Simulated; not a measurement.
# Si4O20Na4Sb4, r2SCAN: a self-consistent calculation at fixed positions

Program: an electronic-structure code (development build), plane waves with its own PAW datasets. The cell is a slab in vacuum. It was generated, and needn't be a real material.

## Input

Lengths are in Å, energies in eV and positions fractional. Keys for the starting density, mixing and convergence are left out.

```yaml
crystal:
  lattice:
    - [5.403744, 0.0, 0.0]
    - [1.682091, 6.74095, 0.0]
    - [0.0, 0.0, 22.443124]
  atoms:
    - { symbol: Si, position: [0.668094, 0.754083, 0.006991] }
    - { symbol: Si, position: [0.337786, 0.029742, 0.226219] }
    - { symbol: Si, position: [0.164907, 0.358464, 0.083729] }
    - { symbol: Si, position: [0.820176, 0.624455, 0.30021] }
    - { symbol: O, position: [0.636491, 0.679894, 0.078038] }
    - { symbol: O, position: [0.325032, 0.93506, 0.29237] }
    - { symbol: O, position: [0.048078, 0.163916, 0.203952] }
    - { symbol: O, position: [0.69784, 0.42272, 0.4212] }
    - { symbol: O, position: [0.22851, 0.427882, 0.016081] }
    - { symbol: O, position: [0.872533, 0.70581, 0.229009] }
    - { symbol: O, position: [0.464867, 0.219028, 0.096156] }
    - { symbol: O, position: [0.123135, 0.46024, 0.314174] }
    - { symbol: Na, position: [0.669349, 0.257161, 0.011472] }
    - { symbol: Na, position: [0.290315, 0.526138, 0.224512] }
    - { symbol: Na, position: [0.195562, 0.847512, 0.080152] }
    - { symbol: Na, position: [0.853179, 0.137863, 0.297045] }
    - { symbol: Sb, position: [0.759022, 0.187682, 0.149603] }
    - { symbol: Sb, position: [0.396944, 0.464638, 0.364491] }
    - { symbol: Sb, position: [0.756596, 0.690389, 0.152355] }
    - { symbol: Sb, position: [0.393164, 0.977048, 0.366123] }
    - { symbol: O, position: [0.901797, 0.881121, 0.005118] }
    - { symbol: O, position: [0.572258, 0.1612, 0.219907] }
    - { symbol: O, position: [0.407155, 0.844802, 0.174332] }
    - { symbol: O, position: [0.059843, 0.105236, 0.388924] }
    - { symbol: O, position: [0.974912, 0.202551, 0.088172] }
    - { symbol: O, position: [0.621827, 0.489817, 0.303123] }
    - { symbol: O, position: [0.101128, 0.557908, 0.13497] }
    - { symbol: O, position: [0.75758, 0.813762, 0.34626] }
    - { symbol: O, position: [0.658642, 0.444701, 0.172331] }
    - { symbol: O, position: [0.295383, 0.719743, 0.384204] }
    - { symbol: O, position: [0.868024, 0.931613, 0.140105] }
    - { symbol: O, position: [0.519097, 0.189177, 0.34861] }
kpoints:
  mp_grid: { grid: [4, 3, 1], shift: [0.0, 0.0, 0.0] }
magnetization:
  spin_polarized: false
scf:
  occupations: { method: fermi_dirac, width: 0.0977 }
  lower_state_search: "off"
hamiltonian:
  pseudopotentials: { kind: paw }
  xc: r2scan
basis:
  ecutwfc: 500
```

## Result

- Free energy: -45878.1069 eV per cell, -1433.6908 eV per atom (its zero depends on the PAW datasets)
- Energy extrapolated to zero smearing: -45877.9420 eV per cell
- Valence electrons: 232
- k-points at the start of the run: 7
- Spin: not polarised

Electrons near each atom are the smooth valence density's integral over a sphere (radii in Å: Si 1.40, O 0.95, Na 1.40, Sb 1.40). The spheres may overlap, only waves up to 11 Å⁻¹ are summed, and the values aren't ionic charges.

| Atom | Electrons |
|---|---|
| Si 1 | 4.27 |
| Si 2 | 6.18 |
| Si 3 | 6.16 |
| Si 4 | 6.33 |
| O 5 | 5.96 |
| O 6 | 6.08 |
| O 7 | 5.91 |
| O 8 | 5.41 |
| O 9 | 5.68 |
| O 10 | 5.94 |
| O 11 | 5.89 |
| O 12 | 5.87 |
| Na 13 | 8.31 |
| Na 14 | 8.51 |
| Na 15 | 8.46 |
| Na 16 | 8.56 |
| Sb 17 | 15.13 |
| Sb 18 | 14.45 |
| Sb 19 | 14.66 |
| Sb 20 | 14.51 |
| O 21 | 5.63 |
| O 22 | 5.91 |
| O 23 | 5.87 |
| O 24 | 5.59 |
| O 25 | 5.99 |
| O 26 | 6.02 |
| O 27 | 5.88 |
| O 28 | 5.84 |
| O 29 | 5.96 |
| O 30 | 5.86 |
| O 31 | 6.04 |
| O 32 | 5.95 |

Long-wave Fourier components of the smooth valence density, as its integral over the cell times exp(-iG·r), in electrons:

| h k l | d, Å | Re | Im |
|---|---|---|---|
| 0 0 1 | 22.443 | 36.8 | -163 |
| 0 0 2 | 11.222 | -33.6 | -14.6 |
| 0 0 3 | 7.481 | 21.9 | -38.5 |
| 0 1 0 | 6.741 | -0.73 | -6.81 |
| 0 1 1 | 6.456 | -1.80 | 1.06 |
| 0 1 -1 | 6.456 | 5.01 | 0.64 |
| 0 1 2 | 5.779 | 4.19 | -2.04 |
| 0 1 -2 | 5.779 | -3.95 | -1.03 |
| 0 0 4 | 5.611 | -45.4 | -11.9 |
| 1 0 0 | 5.243 | -15.4 | 15.3 |
| 1 0 1 | 5.106 | 25.6 | 34.1 |
| 1 0 -1 | 5.106 | 7.33 | 8.81 |
| 0 1 3 | 5.008 | 2.74 | -9.22 |
| 0 1 -3 | 5.008 | 2.44 | -3.77 |

This state isn't known to be the ground state.
